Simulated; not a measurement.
# P8Pa6, r2SCAN: a self-consistent calculation at fixed positions

Program: an electronic-structure code (development build), plane waves with its own PAW datasets. The cell is disordered. It was generated, and needn't be a real material.

## Input

Lengths are in Å, energies in eV and positions fractional. Keys for the starting density, mixing and convergence are left out.

```yaml
crystal:
  lattice:
    - [7.326851, -1.67313, 0.808812]
    - [0.200257, 6.096287, -0.438493]
    - [0.16787, 0.938194, 6.679515]
  atoms:
    - { symbol: P, position: [0.277277, 0.793397, 0.144198] }
    - { symbol: P, position: [0.595967, 0.410295, 0.264047] }
    - { symbol: P, position: [0.099533, 0.516144, 0.607467] }
    - { symbol: P, position: [0.069136, 0.977393, 0.267499] }
    - { symbol: P, position: [0.678217, 0.091484, 0.288905] }
    - { symbol: P, position: [0.630216, 0.338822, 0.681037] }
    - { symbol: P, position: [0.725616, 0.215007, 0.964738] }
    - { symbol: P, position: [0.490666, 0.88791, 0.880704] }
    - { symbol: Pa, position: [0.791843, 0.787583, 0.054972] }
    - { symbol: Pa, position: [0.46946, 0.711246, 0.50184] }
    - { symbol: Pa, position: [0.859658, 0.040692, 0.615183] }
    - { symbol: Pa, position: [0.002506, 0.411955, 0.230429] }
    - { symbol: Pa, position: [0.354006, 0.256211, 0.997378] }
    - { symbol: Pa, position: [0.306708, 0.170209, 0.522987] }
kpoints:
  mp_grid: { grid: [3, 3, 3], shift: [0.5, 0.0, 0.0] }
magnetization:
  spin_polarized: false
scf:
  occupations: { method: fermi_dirac }
  lower_state_search: "off"
hamiltonian:
  pseudopotentials: { kind: paw }
  xc: r2scan
basis:
  ecutwfc: 500
```

## Result

- Free energy: -88023.3598 eV per cell, -6287.3828 eV per atom (its zero depends on the PAW datasets)
- Energy extrapolated to zero smearing: -88023.0076 eV per cell
- Valence electrons: 118
- k-points at the start of the run: 14
- Spin: not polarised

Electrons near each atom are the smooth valence density's integral over a sphere (radii in Å: P 1.39, Pa 1.40). The spheres may overlap, only waves up to 11 Å⁻¹ are summed, and the values aren't ionic charges.

| Atom | Electrons |
|---|---|
| P 1 | 4.86 |
| P 2 | 5.14 |
| P 3 | 4.46 |
| P 4 | 5.01 |
| P 5 | 5.26 |
| P 6 | 4.82 |
| P 7 | 5.09 |
| P 8 | 4.85 |
| Pa 9 | 9.86 |
| Pa 10 | 9.80 |
| Pa 11 | 9.86 |
| Pa 12 | 9.83 |
| Pa 13 | 9.83 |
| Pa 14 | 9.86 |

Long-wave Fourier components of the smooth valence density, as the integral over the cell of the density times exp(-iG·r), in electrons:

| h k l | d, Å | Re | Im |
|---|---|---|---|
| 1 0 0 | 7.362 | -7.01 | 2.64 |
| 0 0 1 | 6.686 | -4.35 | -10.6 |
| 0 1 0 | 5.972 | 8.11 | -11.2 |
| 1 0 1 | 5.261 | -0.32 | -1.10 |
| 1 -1 0 | 5.187 | 6.15 | 6.86 |
| 1 0 -1 | 4.688 | 1.98 | 13.5 |
| 0 1 1 | 4.668 | 0.46 | 7.85 |
| 0 1 -1 | 4.267 | -3.16 | -4.58 |
| 1 1 0 | 4.233 | -6.68 | 3.36 |
| 1 -1 1 | 4.104 | -1.50 | -6.68 |
| 1 -1 -1 | 4.093 | 3.20 | -12.1 |
| 1 1 1 | 3.807 | -13.9 | 10.8 |
| 2 0 0 | 3.681 | -1.57 | 11.0 |
| 2 -1 0 | 3.467 | -11.4 | 4.66 |

This state isn't known to be the ground state.
